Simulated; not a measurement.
# BrBi2O4Yb, PBE: a self-consistent calculation at fixed positions

Program: an electronic-structure code (development build), plane waves with its own PAW datasets. The cell is strained, with displaced atoms. It was generated, and needn't be a real material.

## Input

Lengths are in Å, energies in eV and positions fractional. Keys for the starting density, mixing and convergence are left out.

```yaml
crystal:
  lattice:
    - [3.784414, 0.035912, 0.042885]
    - [0.035912, 3.710026, -0.076883]
    - [0.101727, -0.182375, 9.260831]
  atoms:
    - { symbol: Br, position: [0.996554, 0.9663, 0.483803] }
    - { symbol: Bi, position: [0.506545, 0.553782, 0.724705] }
    - { symbol: Bi, position: [0.495683, 0.47275, 0.27862] }
    - { symbol: O, position: [0.491991, 0.036817, 0.856111] }
    - { symbol: O, position: [0.956177, 0.502005, 0.856349] }
    - { symbol: O, position: [0.483538, 0.00418, 0.138152] }
    - { symbol: O, position: [0.990763, 0.476174, 0.142172] }
    - { symbol: Yb, position: [0.011652, 0.980094, 0.001609] }
kpoints:
  mp_grid: { grid: [5, 5, 2], shift: [0.5, 0.0, 0.5] }
magnetization:
  spin_polarized: false
scf:
  occupations: { method: fermi_dirac }
  lower_state_search: "off"
hamiltonian:
  pseudopotentials: { kind: paw }
  xc: pbe
basis:
  ecutwfc: 420
```

## Result

- Free energy: -43644.2242 eV per cell, -5455.5280 eV per atom (its zero depends on the PAW datasets)
- Energy extrapolated to zero smearing: -43644.0981 eV per cell
- Valence electrons: 85
- k-points at the start of the run: 25
- Spin: not polarised

Electrons near each atom are the smooth valence density's integral over a sphere (radii in Å: Br 1.40, Bi 1.40, O 0.95, Yb 1.40). The spheres may overlap, only waves up to 11 Å⁻¹ are summed, and the values aren't ionic charges.

| Atom | Electrons |
|---|---|
| Br 1 | 6.12 |
| Bi 2 | 12.82 |
| Bi 3 | 12.76 |
| O 4 | 5.71 |
| O 5 | 5.71 |
| O 6 | 5.72 |
| O 7 | 5.70 |
| Yb 8 | 22.25 |

Long-wave Fourier components of the smooth valence density, as its integral over the cell times exp(-iG·r), in electrons:

| h k l | d, Å | Re | Im |
|---|---|---|---|
| 0 0 1 | 9.253 | 26.5 | -0.67 |
| 0 0 2 | 4.627 | -0.54 | 0.90 |
| 1 0 0 | 3.783 | 3.09 | -0.24 |
| 0 1 0 | 3.707 | 3.67 | 2.66 |
| 1 0 1 | 3.530 | 15.5 | -1.67 |
| 0 1 -1 | 3.491 | 21.3 | 0.30 |
| 1 0 -1 | 3.474 | 18.6 | -0.02 |
| 0 1 1 | 3.394 | 13.0 | -0.19 |
| 0 0 3 | 3.084 | 5.16 | -2.24 |
| 1 0 2 | 2.962 | 32.3 | -1.57 |
| 0 1 -2 | 2.952 | 31.7 | 2.16 |
| 1 0 -2 | 2.896 | 33.7 | -1.20 |
| 0 1 2 | 2.837 | 33.1 | 1.36 |
| 1 1 0 | 2.675 | 14.2 | -1.40 |

This state isn't known to be the ground state.
